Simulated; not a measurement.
# Hg4Cl4S4Ni4, BLYP: a self-consistent calculation at fixed positions

Program: an electronic-structure code (development build), plane waves with its own PAW datasets. The cell is a known structure type with other elements put in, then strained and with its atoms displaced. It was generated, and needn't be a real material.

## Input

Lengths are in Å, energies in eV and positions fractional. Keys for the starting density, mixing and convergence are left out.

```yaml
crystal:
  lattice:
    - [9.586293, 0.175369, 0.072744]
    - [0.160911, 9.163624, 0.064067]
    - [0.030074, 0.028867, 4.084882]
  atoms:
    - { symbol: Hg, position: [0.255313, 0.196145, 0.56414] }
    - { symbol: Hg, position: [0.768508, 0.748791, 0.470168] }
    - { symbol: Cl, position: [0.251799, 0.972998, 0.999549] }
    - { symbol: Cl, position: [0.745407, 0.016792, 0.957971] }
    - { symbol: Hg, position: [0.513278, 0.490955, 0.459602] }
    - { symbol: Hg, position: [0.011262, 0.505689, 0.46413] }
    - { symbol: S, position: [0.487582, 0.223779, 0.455691] }
    - { symbol: S, position: [0.510357, 0.76402, 0.472554] }
    - { symbol: S, position: [0.990674, 0.750889, 0.461852] }
    - { symbol: S, position: [0.030992, 0.224927, 0.546072] }
    - { symbol: Cl, position: [0.260975, 0.544392, 0.971722] }
    - { symbol: Cl, position: [0.760035, 0.468014, 0.988078] }
    - { symbol: Ni, position: [0.563294, 0.155984, 0.023487] }
    - { symbol: Ni, position: [0.430127, 0.806968, 0.934839] }
    - { symbol: Ni, position: [0.086599, 0.823111, 0.996687] }
    - { symbol: Ni, position: [0.944511, 0.186161, 0.996466] }
kpoints:
  mp_grid: { grid: [2, 2, 5], shift: [0.0, 0.5, 0.0] }
magnetization:
  spin_polarized: false
scf:
  occupations: { method: fermi_dirac }
  lower_state_search: "off"
hamiltonian:
  pseudopotentials: { kind: paw }
  xc: blyp
basis:
  ecutwfc: 420
```

## Result

- Free energy: -86722.4258 eV per cell, -5420.1516 eV per atom (its zero depends on the PAW datasets)
- Energy extrapolated to zero smearing: -86722.1476 eV per cell
- Valence electrons: 204
- k-points at the start of the run: 10
- Spin: not polarised

Electrons near each atom are the smooth valence density's integral over a sphere (radii in Å: Hg 1.40, Cl 1.28, S 1.32, Ni 1.38). The spheres may overlap, only waves up to 11 Å⁻¹ are summed, and the values aren't ionic charges.

| Atom | Electrons |
|---|---|
| Hg 1 | 18.89 |
| Hg 2 | 18.79 |
| Cl 3 | 6.36 |
| Cl 4 | 6.27 |
| Hg 5 | 18.53 |
| Hg 6 | 18.64 |
| S 7 | 5.71 |
| S 8 | 5.52 |
| S 9 | 5.82 |
| S 10 | 5.77 |
| Cl 11 | 6.15 |
| Cl 12 | 6.15 |
| Ni 13 | 17.83 |
| Ni 14 | 17.66 |
| Ni 15 | 17.58 |
| Ni 16 | 17.53 |

Long-wave Fourier components of the smooth valence density, as its integral over the cell times exp(-iG·r), in electrons:

| h k l | d, Å | Re | Im |
|---|---|---|---|
| 1 0 0 | 9.581 | 0.61 | -4.39 |
| 0 1 0 | 9.159 | 1.12 | 3.11 |
| 1 1 0 | 6.742 | -9.02 | -5.83 |
| 1 -1 0 | 6.505 | 4.24 | -8.06 |
| 2 0 0 | 4.790 | 36.4 | -2.99 |
| 0 2 0 | 4.579 | -31.7 | -14.6 |
| 2 1 0 | 4.309 | -19.4 | -6.16 |
| 1 2 0 | 4.190 | 4.27 | 3.10 |
| 2 -1 0 | 4.184 | -14.1 | 4.53 |
| 0 0 1 | 4.084 | 5.53 | 1.39 |
| 1 -2 0 | 4.075 | -11.6 | 0.58 |
| 1 0 1 | 3.777 | 10.8 | -4.49 |
| 0 1 1 | 3.749 | 49.9 | 9.16 |
| 1 0 -1 | 3.737 | -11.9 | -2.12 |

This state isn't known to be the ground state.
